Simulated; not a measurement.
# In2, PBE: a self-consistent calculation at fixed positions

Program: an electronic-structure code (development build), plane waves with its own PAW datasets. The system is an isolated atom, molecule or cluster in a periodic box.

## Input

Lengths are in Å, energies in eV and positions fractional. Keys for the starting density, mixing and convergence are left out.

```yaml
crystal:
  lattice:
    - [13.294681, 0.0, 0.0]
    - [0.0, 12.495154, 0.0]
    - [0.0, 0.0, 12.749819]
  atoms:
    - { symbol: In, position: [0.573315, 0.776497, 0.736004] }
    - { symbol: In, position: [0.724685, 0.652799, 0.62017] }
kpoints:
  mp_grid: { grid: [1, 1, 1], shift: [0.0, 0.0, 0.0] }
magnetization:
  spin_polarized: false
scf:
  occupations: { method: fermi_dirac, width: 0.0289 }
  lower_state_search: "off"
hamiltonian:
  pseudopotentials: { kind: paw }
  xc: pbe
basis:
  ecutwfc: 420
```

## Result

- Free energy: -11192.0715 eV per cell, -5596.0358 eV per atom (its zero depends on the PAW datasets)
- Energy extrapolated to zero smearing: -11192.0175 eV per cell
- Valence electrons: 26
- k-points at the start of the run: 1
- Spin: not polarised

Electrons near each atom are the smooth valence density's integral over a sphere (radii in Å: In 1.40). The spheres may overlap, only waves up to 11 Å⁻¹ are summed, and the values aren't ionic charges.

| Atom | Electrons |
|---|---|
| In 1 | 11.29 |
| In 2 | 11.29 |

Long-wave Fourier components of the smooth valence density, as its integral over the cell times exp(-iG·r), in electrons:

| h k l | d, Å | Re | Im |
|---|---|---|---|
| 1 0 0 | 13.295 | -13.2 | 17.9 |
| 0 0 1 | 12.750 | -10.2 | 21.0 |
| 0 1 0 | 12.495 | -5.09 | 22.5 |
| 1 0 1 | 9.202 | -11.2 | -21.2 |
| 1 0 -1 | 9.202 | 15.8 | 2.92 |
| 1 1 0 | 9.105 | -15.7 | -18.2 |
| 1 -1 0 | 9.105 | 14.3 | 6.25 |
| 0 1 1 | 8.924 | -13.7 | -10.9 |
| 0 1 -1 | 8.924 | 23.4 | -5.48 |
| 1 1 1 | 7.410 | 21.6 | -5.80 |
| 1 1 -1 | 7.410 | -8.24 | 19.2 |
| 1 -1 1 | 7.410 | -15.5 | 13.2 |
| 1 -1 -1 | 7.410 | -0.30 | -7.76 |
| 2 0 0 | 6.647 | -3.90 | -12.5 |

This state isn't known to be the ground state.
